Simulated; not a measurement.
# NaBeH3, a composed functional: a self-consistent calculation at fixed positions

Program: an electronic-structure code (development build), plane waves with its own PAW datasets. The cell is disordered. It was generated, and needn't be a real material.

## Input

Lengths are in Å, energies in eV and positions fractional. Keys for the starting density, mixing and convergence are left out.

```yaml
crystal:
  lattice:
    - [3.169734, -0.086722, 0.385915]
    - [0.320119, 3.129244, 1.133641]
    - [0.037881, -0.005293, 3.544935]
  atoms:
    - { symbol: Na, position: [0.856956, 0.470729, 0.949206] }
    - { symbol: Be, position: [0.296996, 0.196353, 0.475382] }
    - { symbol: H, position: [0.381209, 0.707643, 0.599927] }
    - { symbol: H, position: [0.335203, 0.756345, 0.162764] }
    - { symbol: H, position: [0.65423, 0.066514, 0.734093] }
kpoints:
  mp_grid: { grid: [6, 6, 5], shift: [0.0, 0.0, 0.5] }
magnetization:
  spin_polarized: false
scf:
  occupations: { method: fermi_dirac }
  lower_state_search: "off"
hamiltonian:
  pseudopotentials: { kind: paw }
  xc: { exchange: { b88: 0.34, slater: 0.66 }, correlation: pbe }
basis:
  ecutwfc: 420
```

## Result

- Free energy: -1596.9825 eV per cell, -319.3965 eV per atom (its zero depends on the PAW datasets)
- Energy extrapolated to zero smearing: -1596.9673 eV per cell
- Valence electrons: 14
- k-points at the start of the run: 92
- Spin: not polarised

Electrons near each atom are the smooth valence density's integral over a sphere (radii in Å: Na 1.40, Be 1.31, H 0.66). The spheres may overlap, only waves up to 11 Å⁻¹ are summed, and the values aren't ionic charges.

| Atom | Electrons |
|---|---|
| Na 1 | 8.85 |
| Be 2 | 2.02 |
| H 3 | 0.65 |
| H 4 | 0.56 |
| H 5 | 0.64 |

Long-wave Fourier components of the smooth valence density, as its integral over the cell times exp(-iG·r), in electrons:

| h k l | d, Å | Re | Im |
|---|---|---|---|
| 0 0 1 | 3.319 | 5.61 | 2.67 |
| 1 0 0 | 3.159 | 2.76 | 4.22 |
| 0 1 0 | 3.138 | -6.01 | -0.72 |
| 0 1 1 | 2.783 | -5.41 | -2.37 |
| 1 0 1 | 2.412 | 1.73 | 5.45 |
| 1 1 0 | 2.309 | -2.07 | -5.13 |
| 1 1 1 | 2.259 | -1.50 | -5.76 |
| 1 0 -1 | 2.181 | 5.52 | 3.47 |
| 1 -1 0 | 2.151 | -5.22 | -2.85 |
| 0 1 -1 | 1.978 | -5.52 | 0.25 |
| 1 -1 -1 | 1.950 | -4.52 | -1.95 |
| 0 1 2 | 1.719 | -2.96 | -3.34 |
| 1 -1 1 | 1.688 | -2.35 | -4.28 |
| 1 1 -1 | 1.665 | -3.09 | -2.99 |

This state isn't known to be the ground state.
